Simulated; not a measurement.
# NaBiCs2Cl6, a composed functional: a self-consistent calculation at fixed positions

Program: an electronic-structure code (development build), plane waves with its own PAW datasets. The cell is strained, with displaced atoms. It was generated, and needn't be a real material.

## Input

Lengths are in Å, energies in eV and positions fractional. Keys for the starting density, mixing and convergence are left out.

```yaml
crystal:
  lattice:
    - [-0.223693, 5.161001, 5.409802]
    - [5.493085, -0.307203, 5.493311]
    - [5.415179, 5.166603, -0.229296]
  atoms:
    - { symbol: Na, position: [0.993777, 0.979367, 0.028609] }
    - { symbol: Bi, position: [0.500201, 0.519727, 0.493187] }
    - { symbol: Cs, position: [0.217068, 0.265827, 0.291765] }
    - { symbol: Cs, position: [0.732045, 0.764515, 0.749926] }
    - { symbol: Cl, position: [0.73118, 0.254019, 0.262757] }
    - { symbol: Cl, position: [0.234605, 0.788906, 0.200166] }
    - { symbol: Cl, position: [0.26985, 0.719938, 0.752094] }
    - { symbol: Cl, position: [0.743892, 0.312233, 0.722209] }
    - { symbol: Cl, position: [0.246339, 0.220407, 0.744308] }
    - { symbol: Cl, position: [0.718192, 0.748735, 0.267882] }
kpoints:
  mp_grid: { grid: [3, 3, 3], shift: [0.0, 0.5, 0.0] }
magnetization:
  spin_polarized: false
scf:
  occupations: { method: fermi_dirac }
  lower_state_search: "off"
hamiltonian:
  pseudopotentials: { kind: paw }
  xc: { exchange: { rpw86: 0.25, b88: 0.75 }, correlation: lyp }
basis:
  ecutwfc: 420
```

## Result

- Free energy: -31861.9866 eV per cell, -3186.1987 eV per atom (its zero depends on the PAW datasets)
- Energy extrapolated to zero smearing: -31861.9866 eV per cell
- Valence electrons: 84
- k-points at the start of the run: 14
- Spin: not polarised

Electrons near each atom are the smooth valence density's integral over a sphere (radii in Å: Na 1.40, Bi 1.40, Cs 1.40, Cl 1.28). The spheres may overlap, only waves up to 11 Å⁻¹ are summed, and the values aren't ionic charges.

| Atom | Electrons |
|---|---|
| Na 1 | 8.48 |
| Bi 2 | 12.65 |
| Cs 3 | 6.66 |
| Cs 4 | 6.66 |
| Cl 5 | 6.21 |
| Cl 6 | 6.26 |
| Cl 7 | 6.23 |
| Cl 8 | 6.24 |
| Cl 9 | 6.19 |
| Cl 10 | 6.25 |

Long-wave Fourier components of the smooth valence density, as the integral over the cell of the density times exp(-iG·r), in electrons:

| h k l | d, Å | Re | Im |
|---|---|---|---|
| 0 1 0 | 6.512 | -5.46 | 2.77 |
| 0 0 1 | 6.379 | -6.67 | -1.52 |
| 1 0 0 | 6.370 | -5.89 | 0.13 |
| 1 1 1 | 6.032 | -0.22 | 0.67 |
| 0 1 1 | 5.558 | 19.1 | 0.84 |
| 1 1 0 | 5.558 | 18.6 | -5.35 |
| 1 0 1 | 5.305 | 19.3 | -4.26 |
| 1 0 -1 | 3.987 | 16.2 | 0.25 |
| 0 1 -1 | 3.955 | 17.5 | 5.99 |
| 1 -1 0 | 3.950 | 17.1 | 0.13 |
| 1 2 1 | 3.875 | 15.9 | -9.03 |
| 1 1 2 | 3.733 | 15.8 | -4.19 |
| 2 1 1 | 3.730 | 16.4 | -2.67 |
| 1 1 -1 | 3.402 | -0.91 | 4.42 |

This state isn't known to be the ground state.
